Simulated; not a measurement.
# Bi2P2O8, PBE: a self-consistent calculation at fixed positions

Program: an electronic-structure code (development build), plane waves with its own PAW datasets. The cell is strained, with displaced atoms. It was generated, and needn't be a real material.

## Input

Lengths are in Å, energies in eV and positions fractional. Keys for the starting density, mixing and convergence are left out.

```yaml
crystal:
  lattice:
    - [4.928588, -0.042627, -0.099276]
    - [-0.061669, 7.342789, -0.141032]
    - [-0.617235, -0.089005, 4.791885]
  atoms:
    - { symbol: Bi, position: [0.167465, 0.005642, 0.167563] }
    - { symbol: Bi, position: [0.859458, 0.517007, 0.81326] }
    - { symbol: P, position: [0.316831, 0.495621, 0.31753] }
    - { symbol: P, position: [0.72622, 0.999642, 0.655214] }
    - { symbol: O, position: [0.251371, 0.325135, 0.12264] }
    - { symbol: O, position: [0.776533, 0.846977, 0.865677] }
    - { symbol: O, position: [0.124003, 0.669465, 0.233164] }
    - { symbol: O, position: [0.887062, 0.156007, 0.732412] }
    - { symbol: O, position: [0.576667, 0.557497, 0.265441] }
    - { symbol: O, position: [0.406918, 0.078117, 0.729879] }
    - { symbol: O, position: [0.28091, 0.437807, 0.65053] }
    - { symbol: O, position: [0.709971, 0.932799, 0.376194] }
kpoints:
  mp_grid: { grid: [4, 3, 4], shift: [0.0, 0.5, 0.0] }
magnetization:
  spin_polarized: false
scf:
  occupations: { method: fermi_dirac }
  lower_state_search: "off"
hamiltonian:
  pseudopotentials: { kind: paw }
  xc: pbe
basis:
  ecutwfc: 420
```

## Result

- Free energy: -30841.7701 eV per cell, -2570.1475 eV per atom (its zero depends on the PAW datasets)
- Energy extrapolated to zero smearing: -30841.7701 eV per cell
- Valence electrons: 88
- k-points at the start of the run: 26
- Spin: not polarised

Electrons near each atom are the smooth valence density's integral over a sphere (radii in Å: Bi 1.40, P 1.39, O 0.95). The spheres may overlap, only waves up to 11 Å⁻¹ are summed, and the values aren't ionic charges.

| Atom | Electrons |
|---|---|
| Bi 1 | 12.36 |
| Bi 2 | 12.35 |
| P 3 | 9.38 |
| P 4 | 10.57 |
| O 5 | 5.85 |
| O 6 | 5.87 |
| O 7 | 5.77 |
| O 8 | 6.04 |
| O 9 | 5.99 |
| O 10 | 5.61 |
| O 11 | 5.66 |
| O 12 | 6.00 |

Long-wave Fourier components of the smooth valence density, as its integral over the cell times exp(-iG·r), in electrons:

| h k l | d, Å | Re | Im |
|---|---|---|---|
| 0 1 0 | 7.338 | 0.86 | 0.13 |
| 1 0 0 | 4.875 | 7.79 | -1.76 |
| 0 0 1 | 4.776 | 5.94 | 1.24 |
| 1 -1 0 | 4.103 | 10.9 | 0.47 |
| 0 1 -1 | 4.077 | -8.87 | 2.41 |
| 1 1 0 | 4.019 | -9.83 | 3.44 |
| 0 1 1 | 3.933 | 8.18 | -1.30 |
| 1 0 -1 | 3.696 | 26.8 | -6.40 |
| 0 2 0 | 3.669 | 26.9 | -2.88 |
| 1 1 -1 | 3.319 | -2.80 | 4.43 |
| 1 -1 -1 | 3.283 | 5.55 | -0.54 |
| 1 0 1 | 3.184 | -9.15 | 0.10 |
| 0 2 -1 | 2.966 | -3.78 | 0.01 |
| 1 -1 1 | 2.965 | 1.17 | -19.2 |

This state isn't known to be the ground state.
